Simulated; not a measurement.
# Th4Se8, a composed functional: a self-consistent calculation at fixed positions

Program: an electronic-structure code (development build), plane waves with its own PAW datasets. The cell is a known structure type with other elements put in, at an estimated volume, with no exact symmetry. It was generated, and needn't be a real material.

## Input

Lengths are in Å, energies in eV and positions fractional. Keys for the starting density, mixing and convergence are left out.

```yaml
crystal:
  lattice:
    - [9.05936508, -0.02589258, -0.04816148]
    - [-0.02182434, 7.73877244, 0.01812741]
    - [-0.02384843, 0.01065026, 4.43275347]
  atoms:
    - { symbol: Th, position: [0.1232, 0.251055, 0.29174] }
    - { symbol: Th, position: [0.871016, 0.765715, 0.743163] }
    - { symbol: Th, position: [0.620697, 0.252649, 0.766895] }
    - { symbol: Th, position: [0.369695, 0.756496, 0.259579] }
    - { symbol: Se, position: [0.054302, 0.845418, 0.243813] }
    - { symbol: Se, position: [0.931258, 0.152047, 0.757762] }
    - { symbol: Se, position: [0.566158, 0.636827, 0.719664] }
    - { symbol: Se, position: [0.439619, 0.357287, 0.244678] }
    - { symbol: Se, position: [0.82883, 0.453636, 0.264185] }
    - { symbol: Se, position: [0.181414, 0.557662, 0.764483] }
    - { symbol: Se, position: [0.319587, 0.017675, 0.747624] }
    - { symbol: Se, position: [0.677845, 0.963295, 0.264294] }
kpoints:
  mp_grid: { grid: [2, 3, 4], shift: [0.0, 0.0, 0.0] }
magnetization:
  spin_polarized: false
scf:
  occupations: { method: cold, width: 0.0769 }
  lower_state_search: "off"
hamiltonian:
  pseudopotentials: { kind: paw }
  xc:
    exchange: { pbe: { weight: 1.0, kappa: 0.794, mu: 0.2591 } }
    correlation: pbe
basis:
  ecutwfc: 420
```

## Result

- Free energy: -97170.9944 eV per cell, -8097.5829 eV per atom (its zero depends on the PAW datasets)
- Energy extrapolated to zero smearing: -97170.9944 eV per cell
- Valence electrons: 176
- k-points at the start of the run: 14
- Spin: not polarised

Electrons near each atom are the smooth valence density's integral over a sphere (radii in Å: Th 1.40, Se 1.40). The spheres may overlap, only waves up to 11 Å⁻¹ are summed, and the values aren't ionic charges.

| Atom | Electrons |
|---|---|
| Th 1 | 8.44 |
| Th 2 | 8.50 |
| Th 3 | 8.48 |
| Th 4 | 8.49 |
| Se 5 | 15.25 |
| Se 6 | 15.23 |
| Se 7 | 15.22 |
| Se 8 | 15.23 |
| Se 9 | 15.03 |
| Se 10 | 15.04 |
| Se 11 | 15.08 |
| Se 12 | 15.06 |

Long-wave Fourier components of the smooth valence density, as the integral over the cell of the density times exp(-iG·r), in electrons:

| h k l | d, Å | Re | Im |
|---|---|---|---|
| 1 0 0 | 9.059 | 0.53 | 1.10 |
| 0 1 0 | 7.739 | 0.19 | 2.54 |
| 1 -1 0 | 5.900 | 4.00 | -0.20 |
| 1 1 0 | 5.868 | 12.4 | 0.84 |
| 2 0 0 | 4.529 | 4.82 | 1.85 |
| 0 0 1 | 4.433 | -4.05 | 0.02 |
| 1 0 -1 | 3.998 | -7.68 | -1.47 |
| 1 0 1 | 3.965 | 11.5 | -3.21 |
| 2 -1 0 | 3.919 | -17.2 | 3.75 |
| 2 1 0 | 3.900 | 12.6 | -0.80 |
| 0 2 0 | 3.869 | 7.10 | 3.00 |
| 0 1 1 | 3.854 | -1.57 | -0.67 |
| 0 1 -1 | 3.838 | 2.74 | -2.25 |
| 1 -2 0 | 3.566 | -1.63 | 0.71 |

This state isn't known to be the ground state.
